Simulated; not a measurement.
# PtMn3NCrSmO3, LDA: a self-consistent calculation at fixed positions

Program: an electronic-structure code (development build), plane waves with its own PAW datasets. The cell is a stack of two films. It was generated, and needn't be a real material.

## Input

Lengths are in Å, energies in eV and positions fractional. Keys for the starting density, mixing and convergence are left out.

```yaml
crystal:
  lattice:
    - [3.899743, -0.003922, -3.2e-05]
    - [0.003922, -3.904037, 0.001212]
    - [-6.8e-05, -0.002527, 8.137605]
  atoms:
    - { symbol: Pt, position: [0.035104, 0.701268, 0.379335] }
    - { symbol: Mn, position: [0.526048, 0.701729, 0.126225] }
    - { symbol: Mn, position: [0.037661, 0.189215, 0.138634] }
    - { symbol: Mn, position: [0.549015, 0.163773, 0.379718] }
    - { symbol: "N", position: [0.550846, 0.188744, 0.128355] }
    - { symbol: Cr, position: [0.123263, 0.106794, 0.840385] }
    - { symbol: Sm, position: [0.650937, 0.617544, 0.629172] }
    - { symbol: O, position: [0.147906, 0.122452, 0.60935] }
    - { symbol: O, position: [0.145953, 0.614282, 0.84611] }
    - { symbol: O, position: [0.66077, 0.119216, 0.863901] }
kpoints:
  mp_grid: { grid: [5, 5, 3], shift: [0.5, 0.0, 0.5] }
magnetization:
  spin_polarized: false
scf:
  occupations: { method: fermi_dirac, width: 0.1485 }
  lower_state_search: "off"
hamiltonian:
  pseudopotentials: { kind: paw }
  xc: lda
basis:
  ecutwfc: 420
```

## Result

- Free energy: -37175.3043 eV per cell, -3717.5304 eV per atom (its zero depends on the PAW datasets)
- Energy extrapolated to zero smearing: -37174.3094 eV per cell
- Valence electrons: 116
- k-points at the start of the run: 38
- Spin: not polarised

Electrons near each atom are the smooth valence density's integral over a sphere (radii in Å: Pt 1.40, Mn 1.40, N 1.02, Cr 1.40, Sm 1.40, O 0.95). The spheres may overlap, only waves up to 11 Å⁻¹ are summed, and the values aren't ionic charges.

| Atom | Electrons |
|---|---|
| Pt 1 | 17.05 |
| Mn 2 | 14.72 |
| Mn 3 | 14.95 |
| Mn 4 | 14.60 |
| N 5 | 4.97 |
| Cr 6 | 14.46 |
| Sm 7 | 13.85 |
| O 8 | 5.55 |
| O 9 | 5.61 |
| O 10 | 5.61 |

Long-wave Fourier components of the smooth valence density, as its integral over the cell times exp(-iG·r), in electrons:

| h k l | d, Å | Re | Im |
|---|---|---|---|
| 0 0 1 | 8.138 | -0.42 | -11.3 |
| 0 0 2 | 4.069 | -7.69 | 1.37 |
| 0 1 0 | 3.904 | 8.40 | -3.92 |
| 1 0 0 | 3.900 | 2.57 | -1.40 |
| 0 1 1 | 3.521 | 7.87 | -8.93 |
| 0 1 -1 | 3.519 | 5.68 | -8.83 |
| 1 0 -1 | 3.517 | -1.62 | -11.6 |
| 1 0 1 | 3.517 | 4.98 | -0.68 |
| 0 1 2 | 2.818 | 2.26 | 12.0 |
| 0 1 -2 | 2.816 | -6.05 | -7.13 |
| 1 0 -2 | 2.815 | -11.8 | -9.07 |
| 1 0 2 | 2.815 | 4.05 | 14.6 |
| 1 1 0 | 2.762 | 0.15 | -9.36 |
| 1 -1 0 | 2.756 | 8.24 | -2.00 |

This state isn't known to be the ground state.
